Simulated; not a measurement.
# Mg2N2O7, LDA: a self-consistent calculation at fixed positions

Program: an electronic-structure code (development build), plane waves with its own PAW datasets. The cell is a known structure type with other elements put in, at an estimated volume. It was generated, and needn't be a real material.

## Input

Lengths are in Å, energies in eV and positions fractional. Keys for the starting density, mixing and convergence are left out.

```yaml
crystal:
  lattice:
    - [3.068478, 3.984483, 0.0]
    - [3.068478, -3.984483, 0.0]
    - [0.976245, 0.0, -4.248883]
  atoms:
    - { symbol: Mg, position: [0.30771, 0.69229, 0.0] }
    - { symbol: Mg, position: [0.69229, 0.30771, 0.0] }
    - { symbol: "N", position: [0.2203, 0.2203, 0.5899] }
    - { symbol: "N", position: [0.7797, 0.7797, 0.4101] }
    - { symbol: O, position: [0.0, 0.0, 0.5] }
    - { symbol: O, position: [0.3902, 0.3902, 0.2823] }
    - { symbol: O, position: [0.6098, 0.6098, 0.7177] }
    - { symbol: O, position: [0.3912, 0.0784, 0.7817] }
    - { symbol: O, position: [0.9216, 0.6088, 0.2183] }
    - { symbol: O, position: [0.6088, 0.9216, 0.2183] }
    - { symbol: O, position: [0.0784, 0.3912, 0.7817] }
kpoints:
  mp_grid: { grid: [4, 4, 4], shift: [0.0, 0.0, 0.5] }
magnetization:
  spin_polarized: false
scf:
  occupations: { method: fermi_dirac }
  lower_state_search: "off"
hamiltonian:
  pseudopotentials: { kind: paw }
  xc: lda
basis:
  ecutwfc: 420
```

## Result

- Free energy: -8425.8503 eV per cell, -765.9864 eV per atom (its zero depends on the PAW datasets)
- Energy extrapolated to zero smearing: -8425.8441 eV per cell
- Valence electrons: 72
- k-points at the start of the run: 20
- Spin: not polarised

Electrons near each atom are the smooth valence density's integral over a sphere (radii in Å: Mg 1.40, N 1.02, O 0.95). The spheres may overlap, only waves up to 11 Å⁻¹ are summed, and the values aren't ionic charges.

| Atom | Electrons |
|---|---|
| Mg 1 | 10.09 |
| Mg 2 | 10.09 |
| N 3 | 5.12 |
| N 4 | 5.12 |
| O 5 | 5.79 |
| O 6 | 5.68 |
| O 7 | 5.68 |
| O 8 | 5.65 |
| O 9 | 5.65 |
| O 10 | 5.65 |
| O 11 | 5.65 |

Long-wave Fourier components of the smooth valence density, as its integral over the cell times exp(-iG·r), in electrons:

| h k l | d, Å | Re | Im |
|---|---|---|---|
| 0 1 0 | 4.784 | -6.28 | 0.00 |
| 1 0 0 | 4.784 | -6.28 | 0.00 |
| 0 0 1 | 4.249 | 6.82 | 0.00 |
| 1 -1 0 | 3.985 | 2.53 | 0.00 |
| 0 1 1 | 3.503 | -1.65 | 0.00 |
| 1 0 1 | 3.503 | -1.65 | 0.00 |
| 1 1 0 | 2.991 | -2.27 | 0.00 |
| 0 1 -1 | 2.927 | -15.4 | 0.00 |
| 1 0 -1 | 2.927 | -15.4 | 0.00 |
| 1 -1 1 | 2.906 | -22.3 | 0.00 |
| 1 -1 -1 | 2.906 | -22.3 | 0.00 |
| 1 1 1 | 2.753 | 22.2 | 0.00 |
| 2 -1 0 | 2.428 | 8.89 | 0.00 |
| 1 -2 0 | 2.428 | 8.89 | 0.00 |

This state isn't known to be the ground state.
